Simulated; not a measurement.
# SmO6Ba2Re, PBE: a self-consistent calculation at fixed positions

Program: an electronic-structure code (development build), plane waves with its own PAW datasets. The cell matches entry 1534221 of the Crystallography Open Database, at 0.992 times its volume per atom.

## Input

Lengths are in Å, energies in eV and positions fractional. Keys for the starting density, mixing and convergence are left out.

```yaml
crystal:
  lattice:
    - [0.0, 4.217138, 4.217138]
    - [4.217138, 0.0, 4.217138]
    - [4.217138, 4.217138, 0.0]
  atoms:
    - { symbol: Sm, position: [0.5, 0.5, 0.5] }
    - { symbol: O, position: [0.75, 0.25, 0.25] }
    - { symbol: O, position: [0.25, 0.75, 0.25] }
    - { symbol: O, position: [0.25, 0.75, 0.75] }
    - { symbol: O, position: [0.75, 0.25, 0.75] }
    - { symbol: O, position: [0.25, 0.25, 0.75] }
    - { symbol: O, position: [0.75, 0.75, 0.25] }
    - { symbol: Ba, position: [0.25, 0.25, 0.25] }
    - { symbol: Ba, position: [0.75, 0.75, 0.75] }
    - { symbol: Re, position: [0.0, 0.0, 0.0] }
kpoints:
  mp_grid: { grid: [4, 4, 4], shift: [0.0, 0.0, 0.0] }
magnetization:
  spin_polarized: false
scf:
  occupations: { method: fermi_dirac }
  lower_state_search: "off"
hamiltonian:
  pseudopotentials: { kind: paw }
  xc: pbe
basis:
  ecutwfc: 420
```

## Result

- Free energy: -34421.4508 eV per cell, -3442.1451 eV per atom (its zero depends on the PAW datasets)
- Energy extrapolated to zero smearing: -34421.1385 eV per cell
- Valence electrons: 87
- k-points at the start of the run: 8
- Spin: not polarised

Electrons near each atom are the smooth valence density's integral over a sphere (radii in Å: Sm 1.40, O 0.95, Ba 1.40, Re 1.40). The spheres may overlap, only waves up to 11 Å⁻¹ are summed, and the values aren't ionic charges.

| Atom | Electrons |
|---|---|
| Sm 1 | 14.45 |
| O 2 | 5.66 |
| O 3 | 5.66 |
| O 4 | 5.66 |
| O 5 | 5.66 |
| O 6 | 5.66 |
| O 7 | 5.66 |
| Ba 8 | 7.36 |
| Ba 9 | 7.36 |
| Re 10 | 13.59 |

Long-wave Fourier components of the smooth valence density, as its integral over the cell times exp(-iG·r), in electrons:

| h k l | d, Å | Re | Im |
|---|---|---|---|
| 0 0 1 | 4.870 | -0.74 | 0.00 |
| 0 1 0 | 4.870 | -0.74 | 0.00 |
| 1 0 0 | 4.870 | -0.74 | 0.00 |
| 1 1 1 | 4.870 | -0.74 | 0.00 |
| 0 1 1 | 4.217 | 21.4 | 0.00 |
| 1 0 1 | 4.217 | 21.4 | 0.00 |
| 1 1 0 | 4.217 | 21.4 | 0.00 |
| 0 1 -1 | 2.982 | 14.4 | 0.00 |
| 1 0 -1 | 2.982 | 14.4 | 0.00 |
| 1 1 2 | 2.982 | 14.4 | 0.00 |
| 1 2 1 | 2.982 | 14.4 | 0.00 |
| 1 -1 0 | 2.982 | 14.4 | 0.00 |
| 2 1 1 | 2.982 | 14.4 | 0.00 |
| 0 1 2 | 2.543 | -0.54 | 0.00 |

This state isn't known to be the ground state.
